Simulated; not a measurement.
# RuTi, PBEsol: a self-consistent calculation at fixed positions

Program: an electronic-structure code (development build), plane waves with its own PAW datasets. The cell matches entry 1527977 of the Crystallography Open Database, at 1.041 times its volume per atom.

## Input

Lengths are in Å, energies in eV and positions fractional. Keys for the starting density, mixing and convergence are left out.

```yaml
crystal:
  lattice:
    - [3.108211, 0.0, 0.0]
    - [0.0, 3.108211, 0.0]
    - [0.0, 0.0, 3.108211]
  atoms:
    - { symbol: Ru, position: [0.0, 0.0, 0.0] }
    - { symbol: Ti, position: [0.5, 0.5, 0.5] }
kpoints:
  mp_grid: { grid: [6, 6, 6], shift: [0.5, 0.5, 0.5] }
magnetization:
  spin_polarized: false
scf:
  occupations: { method: fermi_dirac }
  lower_state_search: "off"
hamiltonian:
  pseudopotentials: { kind: paw }
  xc: pbesol
basis:
  ecutwfc: 420
```

## Result

- Free energy: -8291.8445 eV per cell, -4145.9223 eV per atom (its zero depends on the PAW datasets)
- Energy extrapolated to zero smearing: -8291.8287 eV per cell
- Valence electrons: 28
- k-points at the start of the run: 10
- Spin: not polarised

Electrons near each atom are the smooth valence density's integral over a sphere (radii in Å: Ru 1.40, Ti 1.40). The spheres may overlap, only waves up to 11 Å⁻¹ are summed, and the values aren't ionic charges.

| Atom | Electrons |
|---|---|
| Ru 1 | 15.25 |
| Ti 2 | 11.13 |

Long-wave Fourier components of the smooth valence density, as its integral over the cell times exp(-iG·r), in electrons:

| h k l | d, Å | Re | Im |
|---|---|---|---|
| 0 0 1 | 3.108 | 2.49 | 0.00 |
| 0 1 0 | 3.108 | 2.49 | 0.00 |
| 1 0 0 | 3.108 | 2.49 | 0.00 |
| 0 1 1 | 2.198 | 12.0 | 0.00 |
| 0 1 -1 | 2.198 | 12.0 | 0.00 |
| 1 0 1 | 2.198 | 12.0 | 0.00 |
| 1 0 -1 | 2.198 | 12.0 | 0.00 |
| 1 1 0 | 2.198 | 12.0 | 0.00 |
| 1 -1 0 | 2.198 | 12.0 | 0.00 |
| 1 1 1 | 1.794 | 0.57 | 0.00 |
| 1 1 -1 | 1.794 | 0.57 | 0.00 |
| 1 -1 1 | 1.794 | 0.57 | 0.00 |
| 1 -1 -1 | 1.794 | 0.57 | 0.00 |
| 0 0 2 | 1.554 | 6.55 | 0.00 |

This state isn't known to be the ground state.
